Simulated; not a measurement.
# Pa8O8, a composed functional: a self-consistent calculation at fixed positions

Program: an electronic-structure code (development build), plane waves with its own PAW datasets. The cell is a known structure type with other elements put in, then strained and with its atoms displaced. It was generated, and needn't be a real material.

## Input

Lengths are in Å, energies in eV and positions fractional. Keys for the starting density, mixing and convergence are left out.

```yaml
crystal:
  lattice:
    - [7.32542, 0.00491, 0.151526]
    - [-3.58565, 6.24623, -0.133407]
    - [-3.465761, 2.052226, 5.920054]
  atoms:
    - { symbol: Pa, position: [0.041748, 0.016747, 0.001263] }
    - { symbol: Pa, position: [0.466812, 0.475893, 0.476673] }
    - { symbol: Pa, position: [0.531793, 0.053532, 0.007174] }
    - { symbol: Pa, position: [0.491257, 0.493072, 0.992233] }
    - { symbol: Pa, position: [0.489142, 0.014857, 0.46333] }
    - { symbol: Pa, position: [0.997441, 0.485799, 0.510291] }
    - { symbol: Pa, position: [0.984153, 0.012519, 0.458562] }
    - { symbol: Pa, position: [0.019314, 0.504034, 0.022869] }
    - { symbol: O, position: [0.72938, 0.259594, 0.198332] }
    - { symbol: O, position: [0.259378, 0.762853, 0.74071] }
    - { symbol: O, position: [0.237293, 0.218985, 0.736938] }
    - { symbol: O, position: [0.263398, 0.251919, 0.237535] }
    - { symbol: O, position: [0.252327, 0.751914, 0.247528] }
    - { symbol: O, position: [0.767963, 0.723915, 0.254323] }
    - { symbol: O, position: [0.755414, 0.750071, 0.743044] }
    - { symbol: O, position: [0.741592, 0.253143, 0.748673] }
kpoints:
  mp_grid: { grid: [3, 3, 3], shift: [0.0, 0.0, 0.0] }
magnetization:
  spin_polarized: false
scf:
  occupations: { method: fermi_dirac }
  lower_state_search: "off"
hamiltonian:
  pseudopotentials: { kind: paw }
  xc:
    exchange: { pbe: { weight: 1.0, kappa: 0.749, mu: 0.2351 } }
    correlation: lda
basis:
  ecutwfc: 420
```

## Result

- Free energy: -114891.0401 eV per cell, -7180.6900 eV per atom (its zero depends on the PAW datasets)
- Energy extrapolated to zero smearing: -114890.4851 eV per cell
- Valence electrons: 152
- k-points at the start of the run: 14
- Spin: not polarised

Electrons near each atom are the smooth valence density's integral over a sphere (radii in Å: Pa 1.40, O 0.95). The spheres may overlap, only waves up to 11 Å⁻¹ are summed, and the values aren't ionic charges.

| Atom | Electrons |
|---|---|
| Pa 1 | 9.85 |
| Pa 2 | 9.83 |
| Pa 3 | 10.05 |
| Pa 4 | 9.84 |
| Pa 5 | 9.84 |
| Pa 6 | 9.79 |
| Pa 7 | 9.81 |
| Pa 8 | 9.84 |
| O 9 | 5.85 |
| O 10 | 5.61 |
| O 11 | 5.72 |
| O 12 | 5.77 |
| O 13 | 5.71 |
| O 14 | 5.65 |
| O 15 | 5.60 |
| O 16 | 5.66 |

Long-wave Fourier components of the smooth valence density, as the integral over the cell of the density times exp(-iG·r), in electrons:

| h k l | d, Å | Re | Im |
|---|---|---|---|
| 1 0 0 | 6.059 | -0.66 | -4.03 |
| 0 0 1 | 6.010 | 1.68 | -6.86 |
| 0 1 0 | 5.930 | -0.33 | -8.59 |
| 1 -1 -1 | 5.840 | -0.23 | -3.24 |
| 1 -1 0 | 5.275 | -0.14 | -4.51 |
| 1 0 -1 | 5.108 | -0.12 | 0.00 |
| 0 1 1 | 5.101 | -0.76 | -3.46 |
| 1 0 1 | 3.739 | -1.16 | 1.53 |
| 0 1 -1 | 3.680 | 0.09 | -2.33 |
| 2 -1 -1 | 3.659 | -0.35 | -1.89 |
| 1 1 0 | 3.641 | 0.23 | 3.25 |
| 1 -2 -1 | 3.599 | -0.02 | -6.49 |
| 1 -1 -2 | 3.579 | -0.14 | -4.55 |
| 2 -1 0 | 3.196 | 2.96 | 0.13 |

This state isn't known to be the ground state.
